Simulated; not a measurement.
# OsTi, HSE06: a self-consistent calculation at fixed positions

Program: an electronic-structure code (development build), plane waves with its own PAW datasets. The cell is strained, with displaced atoms. It was generated, and needn't be a real material.

## Input

Lengths are in Å, energies in eV and positions fractional. Keys for the starting density, mixing and convergence are left out.

```yaml
crystal:
  lattice:
    - [2.965835, -0.002205, 0.002494]
    - [-0.002205, 2.968875, -0.005405]
    - [0.002494, -0.005405, 2.963359]
  atoms:
    - { symbol: Os, position: [0.050358, 0.943846, 0.998061] }
    - { symbol: Ti, position: [0.540067, 0.497095, 0.497132] }
kpoints:
  mp_grid: { grid: [4, 4, 4], shift: [0, 0, 0] }
magnetization:
  spin_polarized: false
scf:
  occupations: { method: gaussian, width: 0.058 }
hamiltonian:
  pseudopotentials: { kind: paw }
  xc: hse06
basis:
  ecutwfc: 420
```

## Result

The hybrid ran on the mesh above. Its free energy and density were then corrected to a 6×6×6 mesh, by adding the change that a PBE run showed between the two meshes.

- Free energy: -13886.2526 eV per cell, -6943.1263 eV per atom (its zero depends on the PAW datasets)
- Valence electrons: 28
- k-points at the start of the run: 36
- Spin: not polarised

Electrons near each atom are the smooth valence density's integral over a sphere (radii in Å: Os 1.40, Ti 1.40). The spheres may overlap, only waves up to 11 Å⁻¹ are summed, and the values aren't ionic charges.

| Atom | Electrons |
|---|---|
| Os 1 | 15.37 |
| Ti 2 | 11.76 |

Long-wave Fourier components of the smooth valence density, as its integral over the cell times exp(-iG·r), in electrons:

| h k l | d, Å | Re | Im |
|---|---|---|---|
| 0 1 0 | 2.969 | 1.20 | 3.01 |
| 1 0 0 | 2.966 | 1.57 | -1.01 |
| 0 0 1 | 2.963 | 1.82 | -0.02 |
| 0 1 -1 | 2.101 | 10.2 | 1.85 |
| 1 -1 0 | 2.100 | 9.17 | -4.76 |
| 1 0 1 | 2.098 | 10.1 | -2.82 |
| 1 1 0 | 2.097 | 10.4 | -0.96 |
| 1 0 -1 | 2.095 | 10.0 | -3.11 |
| 0 1 1 | 2.094 | 10.2 | 2.15 |
| 1 -1 1 | 1.716 | -0.80 | -1.26 |
| 1 1 -1 | 1.713 | -0.06 | 1.02 |
| 1 1 1 | 1.710 | -0.10 | 0.97 |
| 1 -1 -1 | 1.710 | -0.82 | -1.18 |
| 0 2 0 | 1.484 | 4.71 | 1.67 |

This state isn't known to be the ground state.
